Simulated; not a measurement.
# Y2Na2S4, r2SCAN: a self-consistent calculation at fixed positions

Program: an electronic-structure code (development build), plane waves with its own PAW datasets. The cell is strained, with displaced atoms. It was generated, and needn't be a real material.

## Input

Lengths are in Å, energies in eV and positions fractional. Keys for the starting density, mixing and convergence are left out.

```yaml
crystal:
  lattice:
    - [6.010806, 3.476778, 0.007152]
    - [-2.006539, 3.481865, -0.000198]
    - [-1.998926, 1.164635, 6.700848]
  atoms:
    - { symbol: "Y", position: [0.25532, 0.250552, 0.503474] }
    - { symbol: "Y", position: [0.75542, 0.761746, 0.50091] }
    - { symbol: Na, position: [0.993054, 0.993218, 0.004191] }
    - { symbol: Na, position: [0.49963, 0.493084, 0.00727] }
    - { symbol: S, position: [0.11281, 0.64169, 0.719794] }
    - { symbol: S, position: [0.627382, 0.129618, 0.731331] }
    - { symbol: S, position: [0.385904, 0.870082, 0.269215] }
    - { symbol: S, position: [0.883279, 0.366114, 0.27238] }
kpoints:
  mp_grid: { grid: [3, 5, 3], shift: [0.0, 0.5, 0.5] }
magnetization:
  spin_polarized: false
scf:
  occupations: { method: fermi_dirac }
  lower_state_search: "off"
hamiltonian:
  pseudopotentials: { kind: paw }
  xc: r2scan
basis:
  ecutwfc: 500
```

## Result

- Free energy: -14337.0714 eV per cell, -1792.1339 eV per atom (its zero depends on the PAW datasets)
- Energy extrapolated to zero smearing: -14337.0714 eV per cell
- Valence electrons: 64
- k-points at the start of the run: 23
- Spin: not polarised

Electrons near each atom are the smooth valence density's integral over a sphere (radii in Å: Y 1.40, Na 1.40, S 1.32). The spheres may overlap, only waves up to 11 Å⁻¹ are summed, and the values aren't ionic charges.

| Atom | Electrons |
|---|---|
| Y 1 | 8.75 |
| Y 2 | 8.79 |
| Na 3 | 8.23 |
| Na 4 | 8.23 |
| S 5 | 5.43 |
| S 6 | 5.41 |
| S 7 | 5.40 |
| S 8 | 5.41 |

Long-wave Fourier components of the smooth valence density, as the integral over the cell of the density times exp(-iG·r), in electrons:

| h k l | d, Å | Re | Im |
|---|---|---|---|
| 1 0 0 | 6.845 | 0.27 | 0.78 |
| 0 0 1 | 6.702 | -4.58 | -0.40 |
| 1 0 -1 | 5.251 | -0.20 | -0.03 |
| 1 0 1 | 4.431 | -0.49 | 0.83 |
| 0 1 0 | 3.849 | 0.76 | 0.11 |
| 0 1 1 | 3.849 | -0.40 | 0.14 |
| 1 1 0 | 3.429 | 2.23 | 1.79 |
| 1 -1 -1 | 3.424 | 2.67 | -0.01 |
| 2 0 0 | 3.422 | 3.34 | 1.44 |
| 0 0 2 | 3.351 | 13.3 | -1.61 |
| 1 1 1 | 3.290 | 12.8 | -0.40 |
| 1 -1 0 | 3.286 | 12.8 | -0.18 |
| 2 0 -1 | 3.280 | 12.7 | 1.03 |
| 1 0 -2 | 3.232 | 0.48 | 0.01 |

This state isn't known to be the ground state.
